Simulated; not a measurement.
# CdK, HSE06: a self-consistent calculation at fixed positions

Program: an electronic-structure code (development build), plane waves with its own PAW datasets. The cell is a known structure type with other elements put in, at an estimated volume. It was generated, and needn't be a real material.

## Input

Lengths are in Å, energies in eV and positions fractional. Keys for the starting density, mixing and convergence are left out.

```yaml
crystal:
  lattice:
    - [0.0, 3.336337, 3.336337]
    - [3.336337, 0.0, 3.336337]
    - [3.336337, 3.336337, 0.0]
  atoms:
    - { symbol: Cd, position: [0.0, 0.0, 0.0] }
    - { symbol: K, position: [0.25, 0.25, 0.25] }
kpoints:
  mp_grid: { grid: [3, 3, 3], shift: [0, 0, 0] }
magnetization:
  spin_polarized: false
scf:
  occupations: { method: fermi_dirac }
hamiltonian:
  pseudopotentials: { kind: paw }
  xc: hse06
basis:
  ecutwfc: 420
```

## Result

The hybrid ran on the mesh above. Its free energy and density were then corrected to a 5×5×5 mesh, by adding the change that a PBE run showed between the two meshes.

- Free energy: -9794.9819 eV per cell, -4897.4910 eV per atom (its zero depends on the PAW datasets)
- Valence electrons: 29
- k-points at the start of the run: 4
- Spin: not polarised

Electrons near each atom are the smooth valence density's integral over a sphere (radii in Å: Cd 1.40, K 1.40). The spheres may overlap, only waves up to 11 Å⁻¹ are summed, and the values aren't ionic charges.

| Atom | Electrons |
|---|---|
| Cd 1 | 18.76 |
| K 2 | 7.95 |

Long-wave Fourier components of the smooth valence density, as its integral over the cell times exp(-iG·r), in electrons:

| h k l | d, Å | Re | Im |
|---|---|---|---|
| 0 1 0 | 3.853 | 15.5 | -5.97 |
| 1 0 0 | 3.853 | 15.5 | -5.97 |
| 0 0 1 | 3.853 | 15.5 | -5.97 |
| 1 1 1 | 3.853 | 15.5 | 5.97 |
| 0 1 1 | 3.336 | 8.87 | 0.00 |
| 1 0 1 | 3.336 | 8.87 | 0.00 |
| 1 1 0 | 3.336 | 8.87 | 0.00 |
| 0 1 -1 | 2.359 | 15.0 | 0.00 |
| 1 0 -1 | 2.359 | 15.0 | 0.00 |
| 1 2 1 | 2.359 | 15.0 | 0.00 |
| 1 -1 0 | 2.359 | 15.0 | 0.00 |
| 2 1 1 | 2.359 | 15.0 | 0.00 |
| 1 1 2 | 2.359 | 15.0 | 0.00 |
| 0 2 1 | 2.012 | 9.33 | 2.99 |

This state isn't known to be the ground state.
